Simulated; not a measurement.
# Co3S2Sn2, a composed functional +U: a self-consistent calculation at fixed positions

Program: an electronic-structure code (development build), plane waves with its own PAW datasets. The cell is a slab in vacuum. It was generated, and needn't be a real material.

## Input

Lengths are in Å, energies in eV and positions fractional. Keys for the starting density, mixing and convergence are left out.

```yaml
crystal:
  lattice:
    - [5.438528, 0.0, 0.0]
    - [-2.716456, -4.704178, 0.0]
    - [0.0, 0.0, 20.07506378]
  atoms:
    - { symbol: Co, position: [0.448348, 0.039573, 0.43777666], spin: 3.0 }
    - { symbol: Co, position: [0.321464, 0.221065, 0.5349051], spin: 3.0 }
    - { symbol: Co, position: [0.455992, 0.573971, 0.43623174], spin: 3.0 }
    - { symbol: S, position: [0.734923, 0.458533, 0.48737267] }
    - { symbol: S, position: [0.850221, 0.982693, 0.57658914] }
    - { symbol: Sn, position: [0.294275, 0.712678, 0.53795294] }
    - { symbol: Sn, position: [0.931657, 0.054327, 0.42341086] }
kpoints:
  mp_grid: { grid: [4, 4, 1], shift: [0.5, 0.5, 0.0] }
magnetization:
  spin_polarized: true
scf:
  occupations: { method: methfessel_paxton, width: 0.07 }
  lower_state_search: full
hamiltonian:
  pseudopotentials: { kind: paw }
  xc: { exchange: r2scan, correlation: pbe }
  hubbard:
    projectors: all-electron-ortho-atomic
    sites: [{ species: Co, l: d, u: 7.67, j: 0.47 }]
efield:
  axis: 3
  dipole_correction: true
basis:
  ecutwfc: 500
```

## Result

- Free energy: -29272.7745 eV per cell, -4181.8249 eV per atom (its zero depends on the PAW datasets)
- Energy extrapolated to zero smearing: -29272.7747 eV per cell
- Valence electrons: 91
- k-points at the start of the run: 8
- Spin: collinear
- Total spin moment of the cell: about 2.0 μB

Electrons near each atom are the smooth valence density's integral over a sphere (radii in Å: Co 1.39, S 1.32, Sn 1.40). The spheres may overlap, only waves up to 11 Å⁻¹ are summed, and the values aren't ionic charges. The spin moments are the program's own, from other spheres that don't overlap.

| Atom | Electrons | Spin moment, μB |
|---|---|---|
| Co 1 | 16.65 | -1.84 |
| Co 2 | 16.66 | 1.87 |
| Co 3 | 16.72 | 1.80 |
| S 4 | 5.63 | 0.00 |
| S 5 | 5.21 | 0.01 |
| Sn 6 | 12.25 | -0.01 |
| Sn 7 | 12.14 | -0.01 |

Long-wave Fourier components of the smooth valence density, as its integral over the cell times exp(-iG·r), in electrons:

| h k l | d, Å | Re | Im |
|---|---|---|---|
| 0 0 1 | 20.075 | -84.3 | -10.1 |
| 0 0 2 | 10.037 | 65.9 | 17.4 |
| 0 0 3 | 6.692 | -40.8 | -20.0 |
| 0 0 4 | 5.019 | 14.5 | 17.2 |
| 1 0 0 | 4.710 | -25.7 | -20.1 |
| 1 -1 0 | 4.707 | 10.9 | 5.09 |
| 0 1 0 | 4.704 | 11.7 | -5.25 |
| 1 0 1 | 4.585 | 27.2 | 25.2 |
| 1 0 -1 | 4.585 | 21.9 | 14.1 |
| 1 -1 1 | 4.583 | -6.57 | -4.93 |
| 1 -1 -1 | 4.583 | -12.8 | -2.42 |
| 0 1 1 | 4.580 | -9.91 | 2.44 |
| 0 1 -1 | 4.580 | -9.86 | 7.75 |
| 1 0 2 | 4.264 | -26.6 | -28.4 |

This state isn't known to be the ground state.
